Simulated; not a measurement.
# NbO8K3, PBE +U: a self-consistent calculation at fixed positions

Program: an electronic-structure code (development build), plane waves with its own PAW datasets. The cell matches entry 7713316 of the Crystallography Open Database, at 1.044 times its volume per atom.

## Input

Lengths are in Å, energies in eV and positions fractional. Keys for the starting density, mixing and convergence are left out.

```yaml
crystal:
  lattice:
    - [-3.4412417, 3.4412417, 3.94173061]
    - [3.4412417, -3.4412417, 3.94173061]
    - [3.4412417, 3.4412417, -3.94173061]
  symmetry: { detect: false, time_reversal: true }
  atoms:
    - { symbol: Nb, position: [0.0, 0.0, 0.0], spin: 1.0 }
    - { symbol: O, position: [0.66945, 0.66945, 0.72062] }
    - { symbol: O, position: [0.33055, 0.05117, 0.0] }
    - { symbol: O, position: [0.94883, 0.94883, 0.27938] }
    - { symbol: O, position: [0.05117, 0.33055, 0.0] }
    - { symbol: O, position: [0.76732, 0.76732, 0.57304] }
    - { symbol: O, position: [0.23268, 0.80572, 0.0] }
    - { symbol: O, position: [0.19428, 0.19428, 0.42696] }
    - { symbol: O, position: [0.80572, 0.23268, 0.0] }
    - { symbol: K, position: [0.75, 0.25, 0.5] }
    - { symbol: K, position: [0.25, 0.75, 0.5] }
    - { symbol: K, position: [0.5, 0.5, 0.0] }
kpoints:
  mp_grid: { grid: [4, 4, 4], shift: [0.5, 0.5, 0.5] }
magnetization:
  spin_polarized: true
scf:
  occupations: { method: cold, width: 0.0208 }
  lower_state_search: standard
hamiltonian:
  pseudopotentials: { kind: paw }
  xc: pbe
  hubbard:
    projectors: atomic
    sites: [{ species: Nb, l: d, u: 2.06, j: 0.78 }]
total_charge: 2
basis:
  ecutwfc: 420
```

## Result

- Free energy: -13709.3979 eV per cell, -1142.4498 eV per atom (its zero depends on the PAW datasets)
- Energy extrapolated to zero smearing: -13709.3983 eV per cell
- Valence electrons: 86
- k-points at the start of the run: 32
- Spin: collinear
- Total spin moment of the cell: about -2.0 μB

Electrons near each atom are the smooth valence density's integral over a sphere (radii in Å: Nb 1.40, O 0.95, K 1.40). The spheres may overlap, only waves up to 11 Å⁻¹ are summed, and the values aren't ionic charges. The spin moments are the program's own, from other spheres that don't overlap.

| Atom | Electrons | Spin moment, μB |
|---|---|---|
| Nb 1 | 11.90 | 0.04 |
| O 2 | 5.54 | -0.18 |
| O 3 | 5.54 | -0.18 |
| O 4 | 5.54 | -0.18 |
| O 5 | 5.54 | -0.18 |
| O 6 | 5.50 | -0.19 |
| O 7 | 5.50 | -0.19 |
| O 8 | 5.50 | -0.19 |
| O 9 | 5.50 | -0.19 |
| K 10 | 7.81 | 0.00 |
| K 11 | 7.81 | 0.00 |
| K 12 | 7.81 | 0.00 |

Eigenvalues of the Hubbard occupation matrices (spin up; spin down):

- Nb 1 4d: 0.43 0.52 0.52 0.54 0.57; 0.39 0.49 0.49 0.52 0.56

Long-wave Fourier components of the smooth valence density, as its integral over the cell times exp(-iG·r), in electrons:

| h k l | d, Å | Re | Im |
|---|---|---|---|
| 0 1 0 | 5.185 | 12.6 | 0.00 |
| 0 1 -1 | 5.185 | 12.6 | 0.00 |
| 1 0 0 | 5.185 | 12.6 | 0.00 |
| 1 0 -1 | 5.185 | 12.6 | 0.00 |
| 1 -1 0 | 4.867 | 12.4 | 0.00 |
| 0 0 1 | 4.867 | 12.4 | 0.00 |
| 1 1 -1 | 3.942 | 6.78 | 0.00 |
| 1 -1 -1 | 3.441 | 4.38 | 0.00 |
| 1 -1 1 | 3.441 | 4.38 | 0.00 |
| 0 2 -1 | 3.063 | 17.9 | 10.8 |
| 1 1 0 | 3.063 | 17.9 | -10.8 |
| 1 1 -2 | 3.063 | 17.9 | -10.8 |
| 2 0 -1 | 3.063 | 17.9 | 10.8 |
| 0 1 1 | 2.867 | -2.53 | -12.6 |

This state isn't known to be the ground state.
